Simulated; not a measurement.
# SbBa2O6Nd, PBE +U: a self-consistent calculation at fixed positions

Program: an electronic-structure code (development build), plane waves with its own PAW datasets. The cell is strained, with displaced atoms. It was generated, and needn't be a real material.

## Input

Lengths are in Å, energies in eV and positions fractional. Keys for the starting density, mixing and convergence are left out.

```yaml
crystal:
  lattice:
    - [-0.036217, 4.204985, 4.217674]
    - [4.321558, -0.058282, 4.239739]
    - [4.330895, 4.236387, -0.06762]
  atoms:
    - { symbol: Sb, position: [0.006882, 0.000388, 0.965414] }
    - { symbol: Ba, position: [0.19693, 0.278197, 0.261982] }
    - { symbol: Ba, position: [0.756726, 0.739636, 0.753777] }
    - { symbol: O, position: [0.753175, 0.272118, 0.192409] }
    - { symbol: O, position: [0.252437, 0.732121, 0.240906] }
    - { symbol: O, position: [0.228686, 0.792229, 0.769437] }
    - { symbol: O, position: [0.735911, 0.224382, 0.787865] }
    - { symbol: O, position: [0.230017, 0.207674, 0.775345] }
    - { symbol: O, position: [0.767493, 0.736498, 0.260893] }
    - { symbol: Nd, position: [0.499983, 0.520298, 0.467569] }
kpoints:
  mp_grid: { grid: [4, 4, 4], shift: [0.0, 0.5, 0.0] }
magnetization:
  spin_polarized: true
scf:
  occupations: { method: fermi_dirac }
hamiltonian:
  pseudopotentials: { kind: paw }
  xc: pbe
  hubbard:
    projectors: all-electron-ortho-atomic
    sites: [{ species: Nd, l: f, u: 6.7, j: 0.4 }]
basis:
  ecutwfc: 420
```

## Result

- Free energy: -29127.4193 eV per cell, -2912.7419 eV per atom (its zero depends on the PAW datasets)
- Energy extrapolated to zero smearing: -29127.4193 eV per cell
- Valence electrons: 85
- k-points at the start of the run: 32
- Spin: collinear
- Total spin moment of the cell: about 3.0 μB

Electrons near each atom are the smooth valence density's integral over a sphere (radii in Å: Sb 1.40, Ba 1.40, O 0.95, Nd 1.40). The spheres may overlap, only waves up to 11 Å⁻¹ are summed, and the values aren't ionic charges. The spin moments are the program's own, from other spheres that don't overlap.

| Atom | Electrons | Spin moment, μB |
|---|---|---|
| Sb 1 | 14.33 | 0.00 |
| Ba 2 | 7.36 | 0.00 |
| Ba 3 | 7.35 | 0.00 |
| O 4 | 5.65 | -0.01 |
| O 5 | 5.73 | -0.01 |
| O 6 | 5.85 | 0.00 |
| O 7 | 5.73 | 0.00 |
| O 8 | 5.78 | 0.00 |
| O 9 | 5.72 | -0.01 |
| Nd 10 | 11.95 | 2.75 |

Eigenvalues of the Hubbard occupation matrices (spin up; spin down):

- Nd 10 4f: 0.01 0.01 0.02 0.03 0.99 1.00 1.00; 0.00 0.01 0.01 0.01 0.02 0.02 0.03

Long-wave Fourier components of the smooth valence density, as its integral over the cell times exp(-iG·r), in electrons:

| h k l | d, Å | Re | Im |
|---|---|---|---|
| 0 0 1 | 4.990 | 5.94 | 0.58 |
| 0 1 0 | 4.976 | 2.01 | 1.33 |
| 1 0 0 | 4.940 | 5.47 | -0.09 |
| 1 1 1 | 4.885 | 6.00 | 1.27 |
| 0 1 1 | 4.344 | 20.1 | 6.26 |
| 1 1 0 | 4.262 | 19.8 | -4.29 |
| 1 0 1 | 4.249 | 19.2 | 3.99 |
| 1 0 -1 | 3.058 | 13.1 | -1.71 |
| 1 -1 0 | 3.047 | 13.1 | -1.12 |
| 0 1 -1 | 3.041 | 12.9 | -11.7 |
| 1 1 2 | 3.028 | 13.5 | 4.00 |
| 1 2 1 | 3.026 | 14.0 | 2.86 |
| 2 1 1 | 2.978 | 12.8 | 1.34 |
| 0 1 2 | 2.618 | 0.58 | 1.37 |

This state isn't known to be the ground state. An open f shell has many self-consistent states, and a run often ends in a higher one.
